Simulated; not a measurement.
# Li4P2Cu2, PBE: a self-consistent calculation at fixed positions

Program: an electronic-structure code (development build), plane waves with its own PAW datasets. The cell is strained, with displaced atoms. It was generated, and needn't be a real material.

## Input

Lengths are in Å, energies in eV and positions fractional. Keys for the starting density, mixing and convergence are left out.

```yaml
crystal:
  lattice:
    - [2.047553, 3.449991, -0.010374]
    - [-2.071524, 3.463831, 0.03865]
    - [-0.093612, 0.031174, 7.755196]
  atoms:
    - { symbol: Li, position: [0.354656, 0.356357, 0.555669] }
    - { symbol: Li, position: [0.664706, 0.633818, 0.415072] }
    - { symbol: Li, position: [0.339359, 0.351785, 0.895199] }
    - { symbol: Li, position: [0.701872, 0.618834, 0.122946] }
    - { symbol: P, position: [0.355478, 0.407862, 0.230082] }
    - { symbol: P, position: [0.734696, 0.642739, 0.760636] }
    - { symbol: Cu, position: [0.960535, 0.008621, 0.238842] }
    - { symbol: Cu, position: [0.9783, 0.941586, 0.799995] }
kpoints:
  mp_grid: { grid: [5, 5, 3], shift: [0.0, 0.5, 0.5] }
magnetization:
  spin_polarized: false
scf:
  occupations: { method: fermi_dirac }
  lower_state_search: "off"
hamiltonian:
  pseudopotentials: { kind: paw }
  xc: pbe
basis:
  ecutwfc: 420
```

## Result

- Free energy: -15582.7036 eV per cell, -1947.8380 eV per atom (its zero depends on the PAW datasets)
- Energy extrapolated to zero smearing: -15582.6896 eV per cell
- Valence electrons: 60
- k-points at the start of the run: 38
- Spin: not polarised

Electrons near each atom are the smooth valence density's integral over a sphere (radii in Å: Li 1.40, P 1.39, Cu 1.40). The spheres may overlap, only waves up to 11 Å⁻¹ are summed, and the values aren't ionic charges.

| Atom | Electrons |
|---|---|
| Li 1 | 2.71 |
| Li 2 | 2.94 |
| Li 3 | 3.18 |
| Li 4 | 3.33 |
| P 5 | 4.91 |
| P 6 | 5.13 |
| Cu 7 | 18.83 |
| Cu 8 | 18.96 |

Long-wave Fourier components of the smooth valence density, as the integral over the cell of the density times exp(-iG·r), in electrons:

| h k l | d, Å | Re | Im |
|---|---|---|---|
| 0 0 1 | 7.753 | 6.96 | -1.48 |
| 0 0 2 | 3.877 | -31.2 | 7.31 |
| 0 1 0 | 3.549 | 21.0 | 5.03 |
| 1 0 0 | 3.528 | 24.7 | 6.83 |
| 1 1 0 | 3.457 | 24.5 | 11.3 |
| 0 1 1 | 3.257 | -0.34 | 0.85 |
| 1 0 -1 | 3.231 | 4.51 | 0.22 |
| 0 1 -1 | 3.197 | 10.9 | 2.09 |
| 1 0 1 | 3.191 | 7.82 | 1.45 |
| 1 1 1 | 3.167 | 0.27 | -0.97 |
| 1 1 -1 | 3.148 | 9.24 | 6.16 |
| 0 1 2 | 2.650 | -26.4 | 1.37 |
| 1 0 -2 | 2.631 | -24.4 | -11.5 |
| 1 1 2 | 2.590 | -26.4 | -2.49 |

This state isn't known to be the ground state.
